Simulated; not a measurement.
# Ru3B2, r2SCAN: a self-consistent calculation at fixed positions

Program: an electronic-structure code (development build), plane waves with its own PAW datasets. The cell is a crystal's, with a point defect. It was generated, and needn't be a real material.

## Input

Lengths are in Å, energies in eV and positions fractional. Keys for the starting density, mixing and convergence are left out.

```yaml
crystal:
  lattice:
    - [5.450962, 0.013606, 0.007401]
    - [-2.713697, 4.708204, -0.005782]
    - [0.004054, -0.001317, 2.962331]
  atoms:
    - { symbol: Ru, position: [0.501597, 0.011898, 0.502636] }
    - { symbol: Ru, position: [0.498557, 0.496109, 0.494524] }
    - { symbol: Ru, position: [0.001783, 0.502447, 0.493704] }
    - { symbol: B, position: [0.347645, 0.668917, 0.999845] }
    - { symbol: B, position: [0.669773, 0.335036, 0.998902] }
kpoints:
  mp_grid: { grid: [4, 4, 6], shift: [0.5, 0.0, 0.5] }
magnetization:
  spin_polarized: false
scf:
  occupations: { method: cold, width: 0.1229 }
  lower_state_search: "off"
hamiltonian:
  pseudopotentials: { kind: paw }
  xc: r2scan
basis:
  ecutwfc: 500
```

## Result

- Free energy: -17982.0874 eV per cell, -3596.4175 eV per atom (its zero depends on the PAW datasets)
- Energy extrapolated to zero smearing: -17982.0883 eV per cell
- Valence electrons: 54
- k-points at the start of the run: 48
- Spin: not polarised

Electrons near each atom are the smooth valence density's integral over a sphere (radii in Å: Ru 1.40, B 1.15). The spheres may overlap, only waves up to 11 Å⁻¹ are summed, and the values aren't ionic charges.

| Atom | Electrons |
|---|---|
| Ru 1 | 15.41 |
| Ru 2 | 15.45 |
| Ru 3 | 15.35 |
| B 4 | 3.18 |
| B 5 | 3.29 |

Long-wave Fourier components of the smooth valence density, as its integral over the cell times exp(-iG·r), in electrons:

| h k l | d, Å | Re | Im |
|---|---|---|---|
| 1 0 0 | 4.729 | -15.0 | 0.01 |
| 0 1 0 | 4.715 | -14.9 | -1.06 |
| 1 -1 0 | 4.709 | -14.7 | -0.99 |
| 0 0 1 | 2.962 | -25.7 | -0.54 |
| 1 1 0 | 2.729 | -6.41 | 1.14 |
| 2 -1 0 | 2.725 | -6.45 | 0.37 |
| 1 -2 0 | 2.717 | -6.36 | -0.79 |
| 1 0 1 | 2.513 | 6.94 | -0.03 |
| 1 -1 1 | 2.511 | 7.08 | 0.62 |
| 0 1 -1 | 2.509 | 7.02 | -0.03 |
| 1 0 -1 | 2.508 | 6.96 | 0.33 |
| 0 1 1 | 2.507 | 7.05 | 1.41 |
| 1 -1 -1 | 2.504 | 7.04 | 0.80 |
| 2 0 0 | 2.365 | 21.5 | -0.11 |

This state isn't known to be the ground state.
